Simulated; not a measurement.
# O2Ca5SAu, PBE: a self-consistent calculation at fixed positions

Program: an electronic-structure code (development build), plane waves with its own PAW datasets. The cell is a known structure type with other elements put in, at an estimated volume. It was generated, and needn't be a real material.

## Input

Lengths are in Å, energies in eV and positions fractional. Keys for the starting density, mixing and convergence are left out.

```yaml
crystal:
  lattice:
    - [4.953294, 0.0, 0.0]
    - [0.0, 4.953294, 0.0]
    - [0.0, 0.0, 8.801328]
  atoms:
    - { symbol: O, position: [0.0, 0.0, 0.2191] }
    - { symbol: O, position: [0.0, 0.0, 0.7809] }
    - { symbol: Ca, position: [0.0, 0.5, 0.2575] }
    - { symbol: Ca, position: [0.5, 0.0, 0.2575] }
    - { symbol: Ca, position: [0.0, 0.5, 0.7425] }
    - { symbol: Ca, position: [0.5, 0.0, 0.7425] }
    - { symbol: S, position: [0.5, 0.5, 0.5] }
    - { symbol: Ca, position: [0.0, 0.0, 0.5] }
    - { symbol: Au, position: [0.0, 0.0, 0.0] }
kpoints:
  mp_grid: { grid: [4, 4, 2], shift: [0.0, 0.0, 0.0] }
magnetization:
  spin_polarized: false
scf:
  occupations: { method: cold, width: 0.2246 }
  lower_state_search: "off"
hamiltonian:
  pseudopotentials: { kind: paw }
  xc: pbe
basis:
  ecutwfc: 420
```

## Result

- Free energy: -24274.5739 eV per cell, -2697.1749 eV per atom (its zero depends on the PAW datasets)
- Energy extrapolated to zero smearing: -24274.5672 eV per cell
- Valence electrons: 87
- k-points at the start of the run: 12
- Spin: not polarised

Electrons near each atom are the smooth valence density's integral over a sphere (radii in Å: O 0.95, Ca 1.40, S 1.32, Au 1.40). The spheres may overlap, only waves up to 11 Å⁻¹ are summed, and the values aren't ionic charges.

| Atom | Electrons |
|---|---|
| O 1 | 5.70 |
| O 2 | 5.70 |
| Ca 3 | 8.45 |
| Ca 4 | 8.45 |
| Ca 5 | 8.45 |
| Ca 6 | 8.45 |
| S 7 | 5.13 |
| Ca 8 | 8.58 |
| Au 9 | 18.21 |

Long-wave Fourier components of the smooth valence density, as its integral over the cell times exp(-iG·r), in electrons:

| h k l | d, Å | Re | Im |
|---|---|---|---|
| 0 0 1 | 8.801 | 3.84 | 0.00 |
| 0 1 0 | 4.953 | 29.6 | 0.00 |
| 1 0 0 | 4.953 | 29.6 | 0.00 |
| 0 0 2 | 4.401 | -11.8 | 0.00 |
| 0 1 1 | 4.317 | 13.7 | 0.00 |
| 0 1 -1 | 4.317 | 13.7 | 0.00 |
| 1 0 1 | 4.317 | 13.7 | 0.00 |
| 1 0 -1 | 4.317 | 13.7 | 0.00 |
| 1 1 0 | 3.502 | 7.35 | 0.00 |
| 1 -1 0 | 3.502 | 7.35 | 0.00 |
| 0 1 2 | 3.290 | 6.76 | 0.00 |
| 0 1 -2 | 3.290 | 6.76 | 0.00 |
| 1 0 2 | 3.290 | 6.76 | 0.00 |
| 1 0 -2 | 3.290 | 6.76 | 0.00 |

This state isn't known to be the ground state.
